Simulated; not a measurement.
# H2Y, PBE: a self-consistent calculation at fixed positions

Program: an electronic-structure code (development build), plane waves with its own PAW datasets. The cell is a known structure type with other elements put in, then strained and with its atoms displaced. It was generated, and needn't be a real material.

## Input

Lengths are in Å, energies in eV and positions fractional. Keys for the starting density, mixing and convergence are left out.

```yaml
crystal:
  lattice:
    - [-0.040387, 2.744642, 2.741905]
    - [2.69716, -0.025643, 2.727161]
    - [2.66577, 2.698507, 0.005748]
  atoms:
    - { symbol: H, position: [0.314127, 0.28974, 0.144271] }
    - { symbol: H, position: [0.828578, 0.67342, 0.708169] }
    - { symbol: "Y", position: [0.975132, 0.019209, 0.979417] }
kpoints:
  mp_grid: { grid: [6, 6, 6], shift: [0.5, 0.0, 0.5] }
magnetization:
  spin_polarized: false
scf:
  occupations: { method: fermi_dirac }
  lower_state_search: "off"
hamiltonian:
  pseudopotentials: { kind: paw }
  xc: pbe
basis:
  ecutwfc: 420
```

## Result

- Free energy: -3882.1008 eV per cell, -1294.0336 eV per atom (its zero depends on the PAW datasets)
- Energy extrapolated to zero smearing: -3882.0857 eV per cell
- Valence electrons: 13
- k-points at the start of the run: 108
- Spin: not polarised

Electrons near each atom are the smooth valence density's integral over a sphere (radii in Å: H 0.66, Y 1.40). The spheres may overlap, only waves up to 11 Å⁻¹ are summed, and the values aren't ionic charges.

| Atom | Electrons |
|---|---|
| H 1 | 0.66 |
| H 2 | 0.67 |
| Y 3 | 8.81 |

Long-wave Fourier components of the smooth valence density, as the integral over the cell of the density times exp(-iG·r), in electrons:

| h k l | d, Å | Re | Im |
|---|---|---|---|
| 1 0 0 | 3.183 | 5.52 | 0.83 |
| 0 1 0 | 3.160 | 4.87 | -0.72 |
| 1 1 1 | 3.120 | 5.53 | 0.91 |
| 0 0 1 | 3.111 | 5.63 | 0.83 |
| 1 0 1 | 2.734 | 3.16 | 1.32 |
| 1 1 0 | 2.732 | 3.45 | 0.61 |
| 0 1 1 | 2.701 | 3.52 | -0.73 |
| 1 -1 0 | 1.947 | 3.33 | 0.27 |
| 2 1 1 | 1.940 | 3.43 | 0.56 |
| 0 1 -1 | 1.925 | 3.29 | -0.91 |
| 1 0 -1 | 1.924 | 3.21 | -0.64 |
| 1 2 1 | 1.918 | 3.40 | 0.32 |
| 1 1 2 | 1.896 | 3.19 | 1.23 |
| 2 0 1 | 1.663 | 1.48 | 0.83 |

This state isn't known to be the ground state.
